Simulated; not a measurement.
# SbH2, PBE: a self-consistent calculation at fixed positions

Program: an electronic-structure code (development build), plane waves with its own PAW datasets. The cell is a known structure type with other elements put in, at an estimated volume. It was generated, and needn't be a real material.

## Input

Lengths are in Å, energies in eV and positions fractional. Keys for the starting density, mixing and convergence are left out.

```yaml
crystal:
  lattice:
    - [0.0, 2.62728, 2.62728]
    - [2.62728, 0.0, 2.62728]
    - [2.62728, 2.62728, 0.0]
  atoms:
    - { symbol: Sb, position: [0.0, 0.0, 0.0] }
    - { symbol: H, position: [0.25, 0.25, 0.25] }
    - { symbol: H, position: [0.75, 0.75, 0.75] }
kpoints:
  mp_grid: { grid: [6, 6, 6], shift: [0.0, 0.0, 0.0] }
magnetization:
  spin_polarized: false
scf:
  occupations: { method: fermi_dirac, width: 0.0176 }
  lower_state_search: "off"
hamiltonian:
  pseudopotentials: { kind: paw }
  xc: pbe
basis:
  ecutwfc: 420
```

## Result

- Free energy: -6514.0901 eV per cell, -2171.3634 eV per atom (its zero depends on the PAW datasets)
- Energy extrapolated to zero smearing: -6514.0891 eV per cell
- Valence electrons: 17
- k-points at the start of the run: 16
- Spin: not polarised

Electrons near each atom are the smooth valence density's integral over a sphere (radii in Å: Sb 1.40, H 0.66). The spheres may overlap, only waves up to 11 Å⁻¹ are summed, and the values aren't ionic charges.

| Atom | Electrons |
|---|---|
| Sb 1 | 12.94 |
| H 2 | 0.59 |
| H 3 | 0.59 |

Long-wave Fourier components of the smooth valence density, as its integral over the cell times exp(-iG·r), in electrons:

| h k l | d, Å | Re | Im |
|---|---|---|---|
| 0 0 1 | 3.034 | 8.90 | 0.00 |
| 0 1 0 | 3.034 | 8.90 | 0.00 |
| 1 0 0 | 3.034 | 8.90 | 0.00 |
| 1 1 1 | 3.034 | 8.90 | 0.00 |
| 0 1 1 | 2.627 | 6.63 | 0.00 |
| 1 0 1 | 2.627 | 6.63 | 0.00 |
| 1 1 0 | 2.627 | 6.63 | 0.00 |
| 0 1 -1 | 1.858 | 6.09 | 0.00 |
| 1 0 -1 | 1.858 | 6.09 | 0.00 |
| 1 1 2 | 1.858 | 6.09 | 0.00 |
| 1 2 1 | 1.858 | 6.09 | 0.00 |
| 1 -1 0 | 1.858 | 6.09 | 0.00 |
| 2 1 1 | 1.858 | 6.09 | 0.00 |
| 1 1 -1 | 1.584 | 4.28 | 0.00 |

This state isn't known to be the ground state.
